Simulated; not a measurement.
# Os2Pt4, PBE: a self-consistent calculation at fixed positions

Program: an electronic-structure code (development build), plane waves with its own PAW datasets. The cell is a known structure type with other elements put in, at an estimated volume. It was generated, and needn't be a real material.

## Input

Lengths are in Å, energies in eV and positions fractional. Keys for the starting density, mixing and convergence are left out.

```yaml
crystal:
  lattice:
    - [1.52449561, 2.64050362, 0.0]
    - [-1.52449561, 2.64050362, 0.0]
    - [0.0, 0.0, 9.8079834]
  atoms:
    - { symbol: Os, position: [0.0, 0.0, 0.0], spin: 2, spin_axis: [0.0, 0.0, 1.0] }
    - { symbol: Os, position: [0.0, 0.0, 0.5], spin: 2, spin_axis: [0.0, 0.0, 1.0] }
    - { symbol: Pt, position: [0.3333, 0.3334, 0.125] }
    - { symbol: Pt, position: [0.3333, 0.3334, 0.625] }
    - { symbol: Pt, position: [0.6667, 0.6666, 0.375] }
    - { symbol: Pt, position: [0.6667, 0.6666, 0.875] }
kpoints:
  mp_grid: { grid: [7, 7, 2], shift: [0.0, 0.0, 0.5] }
magnetization:
  noncollinear: true
  spin_orbit: false
scf:
  occupations: { method: gaussian, width: 0.0299 }
hamiltonian:
  pseudopotentials: { kind: paw }
  xc: pbe
basis:
  ecutwfc: 420
```

## Result

- Free energy: -72834.5575 eV per cell, -12139.0929 eV per atom (its zero depends on the PAW datasets)
- Energy extrapolated to zero smearing: -72834.5554 eV per cell
- Valence electrons: 104
- k-points at the start of the run: 28
- Spin: spinor wavefunctions
- Total spin moment of the cell: about (0.0, 0.0, 0.1) μB

Electrons near each atom are the smooth valence density's integral over a sphere (radii in Å: Os 1.40, Pt 1.40). The spheres may overlap, only waves up to 11 Å⁻¹ are summed, and the values aren't ionic charges. The spin moments are the program's own, under a smooth weight round each atom that overlaps its neighbours', so an atom can show some of a neighbour's spin and they needn't add up to the total.

| Atom | Electrons | Spin moment (x, y, z), μB |
|---|---|---|
| Os 1 | 17.89 | 0.00, 0.00, 0.01 |
| Os 2 | 17.89 | 0.00, 0.00, 0.01 |
| Pt 3 | 18.46 | 0.00, 0.00, 0.01 |
| Pt 4 | 18.46 | 0.00, 0.00, 0.01 |
| Pt 5 | 18.46 | 0.00, 0.00, 0.01 |
| Pt 6 | 18.46 | 0.00, 0.00, 0.01 |

Long-wave Fourier components of the smooth valence density, as its integral over the cell times exp(-iG·r), in electrons:

| h k l | d, Å | Re | Im |
|---|---|---|---|
| 0 0 2 | 4.904 | 25.6 | 0.00 |
| 0 1 0 | 2.640 | -3.20 | 0.00 |
| 1 0 0 | 2.640 | -3.18 | 0.00 |
| 1 1 0 | 2.640 | -3.18 | 0.00 |
| 0 0 4 | 2.452 | -20.4 | 0.00 |
| 0 1 2 | 2.325 | -15.0 | 0.00 |
| 0 1 -2 | 2.325 | 41.3 | 0.00 |
| 1 0 2 | 2.325 | -15.0 | 0.00 |
| 1 0 -2 | 2.325 | 41.3 | 0.00 |
| 1 1 2 | 2.325 | 41.3 | 0.00 |
| 1 1 -2 | 2.325 | -15.0 | 0.00 |
| 0 1 4 | 1.797 | 18.5 | 0.00 |
| 0 1 -4 | 1.797 | 19.0 | 0.00 |
| 1 0 4 | 1.797 | 18.5 | 0.00 |

This state isn't known to be the ground state.
